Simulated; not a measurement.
# Rh2Si2La, PBE: a self-consistent calculation at fixed positions

Program: an electronic-structure code (development build), plane waves with its own PAW datasets. The cell is a known structure type with other elements put in, at an estimated volume. It was generated, and needn't be a real material.

## Input

Lengths are in Å, energies in eV and positions fractional. Keys for the starting density, mixing and convergence are left out.

```yaml
crystal:
  lattice:
    - [0.0, 4.110904, 0.0]
    - [4.110904, 0.0, 0.0]
    - [2.055452, 2.055452, -5.13736]
  atoms:
    - { symbol: Rh, position: [0.75, 0.25, 0.5] }
    - { symbol: Rh, position: [0.25, 0.75, 0.5] }
    - { symbol: Si, position: [0.373, 0.373, 0.254] }
    - { symbol: Si, position: [0.627, 0.627, 0.746] }
    - { symbol: La, position: [0.0, 0.0, 0.0] }
kpoints:
  mp_grid: { grid: [5, 5, 4], shift: [0.0, 0.0, 0.0] }
magnetization:
  spin_polarized: false
scf:
  occupations: { method: fermi_dirac, width: 0.0719 }
  lower_state_search: "off"
hamiltonian:
  pseudopotentials: { kind: paw }
  xc: pbe
basis:
  ecutwfc: 420
```

## Result

- Free energy: -20332.8176 eV per cell, -4066.5635 eV per atom (its zero depends on the PAW datasets)
- Energy extrapolated to zero smearing: -20332.7905 eV per cell
- Valence electrons: 53
- k-points at the start of the run: 33
- Spin: not polarised

Electrons near each atom are the smooth valence density's integral over a sphere (radii in Å: Rh 1.40, Si 1.40, La 1.40). The spheres may overlap, only waves up to 11 Å⁻¹ are summed, and the values aren't ionic charges.

| Atom | Electrons |
|---|---|
| Rh 1 | 16.52 |
| Rh 2 | 16.52 |
| Si 3 | 3.78 |
| Si 4 | 3.78 |
| La 5 | 8.26 |

Long-wave Fourier components of the smooth valence density, as its integral over the cell times exp(-iG·r), in electrons:

| h k l | d, Å | Re | Im |
|---|---|---|---|
| 0 0 1 | 5.137 | -21.4 | 0.00 |
| 0 1 0 | 3.817 | 3.12 | 0.00 |
| 0 1 1 | 3.817 | 3.12 | 0.00 |
| 1 0 0 | 3.817 | 3.12 | 0.00 |
| 1 0 1 | 3.817 | 3.12 | 0.00 |
| 1 1 1 | 2.907 | -15.2 | 0.00 |
| 1 -1 0 | 2.907 | -15.2 | 0.00 |
| 0 1 2 | 2.631 | 4.10 | 0.00 |
| 0 1 -1 | 2.631 | 4.10 | 0.00 |
| 1 0 2 | 2.631 | 4.10 | 0.00 |
| 1 0 -1 | 2.631 | 4.10 | 0.00 |
| 0 0 2 | 2.569 | 20.0 | 0.00 |
| 1 1 0 | 2.530 | 20.9 | 0.00 |
| 1 1 2 | 2.530 | 20.9 | 0.00 |

This state isn't known to be the ground state.
